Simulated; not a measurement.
# Ag5Ba, revPBE with spin-orbit coupling: a self-consistent calculation at fixed positions

Program: an electronic-structure code (development build), plane waves with its own PAW datasets. The cell matches entry 1509909 of the Crystallography Open Database, at 1.032 times its volume per atom.

## Input

Lengths are in Å, energies in eV and positions fractional. Keys for the starting density, mixing and convergence are left out.

```yaml
crystal:
  lattice:
    - [5.78085013, 0.0, 0.0]
    - [-2.89042506, 5.0063678, 0.0]
    - [0.0, 0.0, 4.69441413]
  atoms:
    - { symbol: Ag, position: [0.5, 0.0, 0.5] }
    - { symbol: Ag, position: [0.5, 0.5, 0.5] }
    - { symbol: Ag, position: [0.0, 0.5, 0.5] }
    - { symbol: Ba, position: [0.0, 0.0, 0.0] }
    - { symbol: Ag, position: [0.3333, 0.6667, 0.0] }
    - { symbol: Ag, position: [0.6666, 0.3333, 0.0] }
kpoints:
  mp_grid: { grid: [4, 4, 4], shift: [0.0, 0.0, 0.0] }
magnetization:
  noncollinear: true
  spin_orbit: true
scf:
  occupations: { method: fermi_dirac, width: 0.0227 }
hamiltonian:
  pseudopotentials: { kind: paw_fr }
  xc: revpbe
basis:
  ecutwfc: 420
```

## Result

- Free energy: -43955.0972 eV per cell, -7325.8495 eV per atom (its zero depends on the PAW datasets)
- Energy extrapolated to zero smearing: -43955.0930 eV per cell
- Valence electrons: 105
- k-points at the start of the run: 21
- Spin: spinor wavefunctions, with every site's spin moment under 0.01 μB

Electrons near each atom are the smooth valence density's integral over a sphere (radii in Å: Ag 1.40, Ba 1.40). The spheres may overlap, only waves up to 11 Å⁻¹ are summed, and the values aren't ionic charges.

| Atom | Electrons |
|---|---|
| Ag 1 | 18.06 |
| Ag 2 | 18.07 |
| Ag 3 | 18.07 |
| Ba 4 | 7.38 |
| Ag 5 | 18.08 |
| Ag 6 | 18.08 |

Long-wave Fourier components of the smooth valence density, as its integral over the cell times exp(-iG·r), in electrons:

| h k l | d, Å | Re | Im |
|---|---|---|---|
| 0 1 0 | 5.006 | -26.1 | 0.00 |
| 1 0 0 | 5.006 | -26.1 | -0.01 |
| 1 -1 0 | 5.006 | -26.1 | -0.01 |
| 0 0 1 | 4.694 | -9.70 | 0.00 |
| 0 1 1 | 3.424 | 4.28 | 0.00 |
| 0 1 -1 | 3.424 | 4.28 | 0.00 |
| 1 0 1 | 3.424 | 4.27 | 0.00 |
| 1 0 -1 | 3.424 | 4.27 | 0.00 |
| 1 -1 1 | 3.424 | 4.27 | 0.00 |
| 1 -1 -1 | 3.424 | 4.27 | 0.00 |
| 1 1 0 | 2.890 | 15.4 | 0.01 |
| 1 -2 0 | 2.890 | 15.4 | 0.01 |
| 2 -1 0 | 2.890 | 15.4 | 0.02 |
| 0 2 0 | 2.503 | 23.9 | 0.00 |

This state isn't known to be the ground state.
